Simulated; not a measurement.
# S2CrCu, LDA: a self-consistent calculation at fixed positions

Program: an electronic-structure code (development build), plane waves with its own PAW datasets. The cell is strained, with displaced atoms. It was generated, and needn't be a real material.

## Input

Lengths are in Å, energies in eV and positions fractional. Keys for the starting density, mixing and convergence are left out.

```yaml
crystal:
  lattice:
    - [1.596843, 2.961891, -0.150043]
    - [-1.8103, 3.08513, -0.118678]
    - [-1.795645, 0.789995, 6.051844]
  atoms:
    - { symbol: S, position: [0.262487, 0.474551, 0.775889] }
    - { symbol: Cr, position: [0.846753, 0.270647, 0.578485], spin: 3, spin_axis: [1.0, 0.0, 0.0] }
    - { symbol: S, position: [0.132059, 0.734638, 0.402035] }
    - { symbol: Cu, position: [0.011404, 0.990536, 0.004226], spin: 1, spin_axis: [1.0, 0.0, 0.0] }
kpoints:
  mp_grid: { grid: [6, 6, 3], shift: [0.0, 0.0, 0.0] }
magnetization:
  noncollinear: true
  spin_orbit: false
  spin_spiral: { q: [0.166667, 0.0, 0.0] }
scf:
  occupations: { method: fermi_dirac }
hamiltonian:
  pseudopotentials: { kind: paw }
  xc: lda
basis:
  ecutwfc: 420
```

## Result

- Free energy: -11618.1359 eV per cell, -2904.5340 eV per atom (its zero depends on the PAW datasets)
- Energy extrapolated to zero smearing: -11618.0937 eV per cell
- Valence electrons: 45
- k-points at the start of the run: 56
- Spin: spinor wavefunctions, with every site's spin moment under 0.01 μB

Electrons near each atom are the smooth valence density's integral over a sphere (radii in Å: S 1.32, Cr 1.40, Cu 1.40). The spheres may overlap, only waves up to 11 Å⁻¹ are summed, and the values aren't ionic charges.

| Atom | Electrons |
|---|---|
| S 1 | 5.71 |
| Cr 2 | 14.19 |
| S 3 | 5.70 |
| Cu 4 | 18.53 |

Long-wave Fourier components of the smooth valence density, as the integral over the cell of the density times exp(-iG·r), in electrons:

| h k l | d, Å | Re | Im |
|---|---|---|---|
| 0 0 1 | 6.061 | 3.42 | 7.39 |
| 0 0 2 | 3.031 | 18.2 | -5.33 |
| 1 1 0 | 3.012 | 23.1 | -1.99 |
| 0 1 1 | 3.002 | 21.8 | 3.59 |
| 0 1 0 | 2.920 | 10.5 | -6.28 |
| 1 0 0 | 2.809 | 20.6 | 2.46 |
| 1 0 -1 | 2.790 | 10.5 | -7.50 |
| 1 1 1 | 2.781 | 8.53 | 5.87 |
| 1 1 -1 | 2.621 | 5.28 | 2.29 |
| 0 1 2 | 2.507 | 5.92 | -3.34 |
| 0 1 -1 | 2.370 | 8.78 | 8.49 |
| 1 0 1 | 2.361 | 5.81 | -4.79 |
| 1 0 -2 | 2.327 | 8.78 | 7.03 |
| 1 1 2 | 2.221 | 10.3 | -8.11 |

This state isn't known to be the ground state.
